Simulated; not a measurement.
# Li2Ta2O6, PBE: a self-consistent calculation at fixed positions

Program: an electronic-structure code (development build), plane waves with its own PAW datasets. The cell is strained, with displaced atoms. It was generated, and needn't be a real material.

## Input

Lengths are in Å, energies in eV and positions fractional. Keys for the starting density, mixing and convergence are left out.

```yaml
crystal:
  lattice:
    - [2.458957, 4.366462, -0.122057]
    - [-2.677932, 4.492888, 0.043903]
    - [-0.074947, -2.993339, 4.740552]
  atoms:
    - { symbol: Li, position: [0.26424, 0.264421, 0.840051] }
    - { symbol: Li, position: [0.757398, 0.785197, 0.329113] }
    - { symbol: Ta, position: [0.979988, 0.997631, 0.992632] }
    - { symbol: Ta, position: [0.487587, 0.514799, 0.503996] }
    - { symbol: O, position: [0.115629, 0.370138, 0.208877] }
    - { symbol: O, position: [0.709083, 0.11573, 0.2266] }
    - { symbol: O, position: [0.356193, 0.731877, 0.222235] }
    - { symbol: O, position: [0.245962, 0.865391, 0.721022] }
    - { symbol: O, position: [0.854144, 0.624236, 0.703724] }
    - { symbol: O, position: [0.624572, 0.231452, 0.707499] }
kpoints:
  mp_grid: { grid: [5, 4, 4], shift: [0.5, 0.5, 0.0] }
magnetization:
  spin_polarized: false
scf:
  occupations: { method: fermi_dirac, width: 0.0316 }
  lower_state_search: "off"
hamiltonian:
  pseudopotentials: { kind: paw }
  xc: pbe
basis:
  ecutwfc: 420
```

## Result

- Free energy: -23689.9602 eV per cell, -2368.9960 eV per atom (its zero depends on the PAW datasets)
- Energy extrapolated to zero smearing: -23689.9602 eV per cell
- Valence electrons: 68
- k-points at the start of the run: 40
- Spin: not polarised

Electrons near each atom are the smooth valence density's integral over a sphere (radii in Å: Li 1.40, Ta 1.40, O 0.95). The spheres may overlap, only waves up to 11 Å⁻¹ are summed, and the values aren't ionic charges.

| Atom | Electrons |
|---|---|
| Li 1 | 3.24 |
| Li 2 | 3.43 |
| Ta 3 | 11.57 |
| Ta 4 | 12.18 |
| O 5 | 5.77 |
| O 6 | 5.73 |
| O 7 | 5.82 |
| O 8 | 5.79 |
| O 9 | 5.85 |
| O 10 | 5.82 |

Long-wave Fourier components of the smooth valence density, as its integral over the cell times exp(-iG·r), in electrons:

| h k l | d, Å | Re | Im |
|---|---|---|---|
| 0 0 1 | 4.707 | -0.74 | 0.33 |
| 0 1 0 | 4.377 | 0.41 | 1.21 |
| 1 1 -1 | 4.247 | -2.22 | 0.01 |
| 1 0 0 | 4.077 | -1.22 | 0.49 |
| 1 0 -1 | 3.809 | 17.1 | -2.71 |
| 0 1 -1 | 3.736 | 15.9 | -3.83 |
| 1 1 0 | 3.716 | 15.1 | 3.30 |
| 0 1 1 | 2.851 | 11.0 | -3.01 |
| 1 1 -2 | 2.786 | 10.1 | 2.03 |
| 1 0 1 | 2.657 | 10.2 | -2.15 |
| 1 2 -1 | 2.614 | 0.98 | 0.95 |
| 1 -1 0 | 2.562 | 1.93 | 1.64 |
| 2 1 -1 | 2.503 | 4.87 | 2.09 |
| 1 0 -2 | 2.440 | 0.43 | -0.17 |

This state isn't known to be the ground state.
